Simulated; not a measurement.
# In3Pd3Er3, PBE: a self-consistent calculation at fixed positions

Program: an electronic-structure code (development build), plane waves with its own PAW datasets. The cell is a known structure type with other elements put in, then strained and with its atoms displaced. It was generated, and needn't be a real material.

## Input

Lengths are in Å, energies in eV and positions fractional. Keys for the starting density, mixing and convergence are left out.

```yaml
crystal:
  lattice:
    - [7.689835, 0.145365, -0.158686]
    - [-3.719028, 6.524912, 0.085]
    - [-0.07955, 0.003275, 3.842588]
  atoms:
    - { symbol: In, position: [0.233669, 0.000192, 0.983988] }
    - { symbol: In, position: [0.749521, 0.728442, 0.969068] }
    - { symbol: In, position: [0.043198, 0.293068, 0.063711] }
    - { symbol: Pd, position: [0.989927, 0.985157, 0.510061] }
    - { symbol: Er, position: [0.58699, 0.005745, 0.514862] }
    - { symbol: Er, position: [0.416901, 0.402085, 0.507322] }
    - { symbol: Er, position: [0.017841, 0.569778, 0.491907] }
    - { symbol: Pd, position: [0.332863, 0.660854, 0.031514] }
    - { symbol: Pd, position: [0.662204, 0.332064, 0.980344] }
kpoints:
  mp_grid: { grid: [3, 3, 5], shift: [0.5, 0.5, 0.5] }
magnetization:
  spin_polarized: false
scf:
  occupations: { method: fermi_dirac }
  lower_state_search: "off"
hamiltonian:
  pseudopotentials: { kind: paw }
  xc: pbe
basis:
  ecutwfc: 420
```

## Result

- Free energy: -73976.1540 eV per cell, -8219.5727 eV per atom (its zero depends on the PAW datasets)
- Energy extrapolated to zero smearing: -73975.3011 eV per cell
- Valence electrons: 159
- k-points at the start of the run: 23
- Spin: not polarised

Electrons near each atom are the smooth valence density's integral over a sphere (radii in Å: In 1.40, Pd 1.40, Er 1.40). The spheres may overlap, only waves up to 11 Å⁻¹ are summed, and the values aren't ionic charges.

| Atom | Electrons |
|---|---|
| In 1 | 11.61 |
| In 2 | 11.59 |
| In 3 | 11.68 |
| Pd 4 | 17.44 |
| Er 5 | 19.98 |
| Er 6 | 20.07 |
| Er 7 | 20.08 |
| Pd 8 | 17.40 |
| Pd 9 | 17.36 |

Long-wave Fourier components of the smooth valence density, as its integral over the cell times exp(-iG·r), in electrons:

| h k l | d, Å | Re | Im |
|---|---|---|---|
| 1 0 0 | 6.750 | -2.65 | -4.06 |
| 0 1 0 | 6.594 | -8.00 | -2.30 |
| 1 -1 0 | 6.530 | -3.06 | -0.35 |
| 1 1 0 | 3.879 | 7.06 | 18.1 |
| 2 -1 0 | 3.840 | 12.5 | -8.31 |
| 0 0 1 | 3.840 | -10.1 | 0.45 |
| 1 -2 0 | 3.754 | 15.2 | 7.21 |
| 1 0 -1 | 3.389 | -0.31 | 2.94 |
| 2 0 0 | 3.375 | 21.4 | -8.66 |
| 1 -1 -1 | 3.364 | -9.94 | -5.60 |
| 0 1 1 | 3.323 | -9.47 | 6.42 |
| 0 1 -1 | 3.314 | -8.46 | -2.39 |
| 0 2 0 | 3.297 | 24.1 | 5.40 |
| 1 0 1 | 3.289 | -11.5 | -5.92 |

This state isn't known to be the ground state.
